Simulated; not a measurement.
# Pb2CdS4, r2SCAN: a self-consistent calculation at fixed positions

Program: an electronic-structure code (development build), plane waves with its own PAW datasets. The cell is a known structure type with other elements put in, at an estimated volume. It was generated, and needn't be a real material.

## Input

Lengths are in Å, energies in eV and positions fractional. Keys for the starting density, mixing and convergence are left out.

```yaml
crystal:
  lattice:
    - [0.0, 5.965155, 0.0]
    - [5.965155, 0.0, 0.0]
    - [2.982578, 2.982578, -5.388538]
  atoms:
    - { symbol: Pb, position: [0.5, 0.5, 0.0] }
    - { symbol: Pb, position: [0.75, 0.25, 0.5] }
    - { symbol: Cd, position: [0.0, 0.0, 0.0] }
    - { symbol: S, position: [0.4, 0.41, 0.72] }
    - { symbol: S, position: [0.59, 0.12, 0.28] }
    - { symbol: S, position: [0.88, 0.87, 0.72] }
    - { symbol: S, position: [0.13, 0.6, 0.28] }
kpoints:
  mp_grid: { grid: [4, 4, 4], shift: [0.0, 0.0, 0.0] }
magnetization:
  spin_polarized: false
scf:
  occupations: { method: gaussian, width: 0.0376 }
  lower_state_search: "off"
hamiltonian:
  pseudopotentials: { kind: paw }
  xc: r2scan
basis:
  ecutwfc: 500
```

## Result

- Free energy: -35733.6874 eV per cell, -5104.8125 eV per atom (its zero depends on the PAW datasets)
- Energy extrapolated to zero smearing: -35733.6862 eV per cell
- Valence electrons: 72
- k-points at the start of the run: 14
- Spin: not polarised

Electrons near each atom are the smooth valence density's integral over a sphere (radii in Å: Pb 1.40, Cd 1.40, S 1.32). The spheres may overlap, only waves up to 11 Å⁻¹ are summed, and the values aren't ionic charges.

| Atom | Electrons |
|---|---|
| Pb 1 | 12.21 |
| Pb 2 | 12.22 |
| Cd 3 | 18.55 |
| S 4 | 5.36 |
| S 5 | 5.36 |
| S 6 | 5.36 |
| S 7 | 5.36 |

Long-wave Fourier components of the smooth valence density, as its integral over the cell times exp(-iG·r), in electrons:

| h k l | d, Å | Re | Im |
|---|---|---|---|
| 0 0 1 | 5.388 | 13.7 | 0.00 |
| 0 1 0 | 5.219 | 5.09 | -10.4 |
| 1 0 0 | 5.219 | 5.09 | 10.4 |
| 0 1 1 | 5.219 | 5.09 | 10.4 |
| 1 0 1 | 5.219 | 5.09 | -10.4 |
| 1 -1 0 | 4.218 | 16.1 | 0.00 |
| 1 1 1 | 4.218 | 16.1 | 0.00 |
| 1 1 0 | 3.321 | 30.7 | 12.1 |
| 1 1 2 | 3.321 | 30.7 | -12.1 |
| 1 -1 1 | 3.321 | 30.7 | 12.1 |
| 1 -1 -1 | 3.321 | 30.7 | -12.1 |
| 0 1 2 | 3.077 | 6.91 | -7.67 |
| 0 1 -1 | 3.077 | 6.91 | 7.67 |
| 1 0 2 | 3.077 | 6.91 | 7.67 |

This state isn't known to be the ground state.
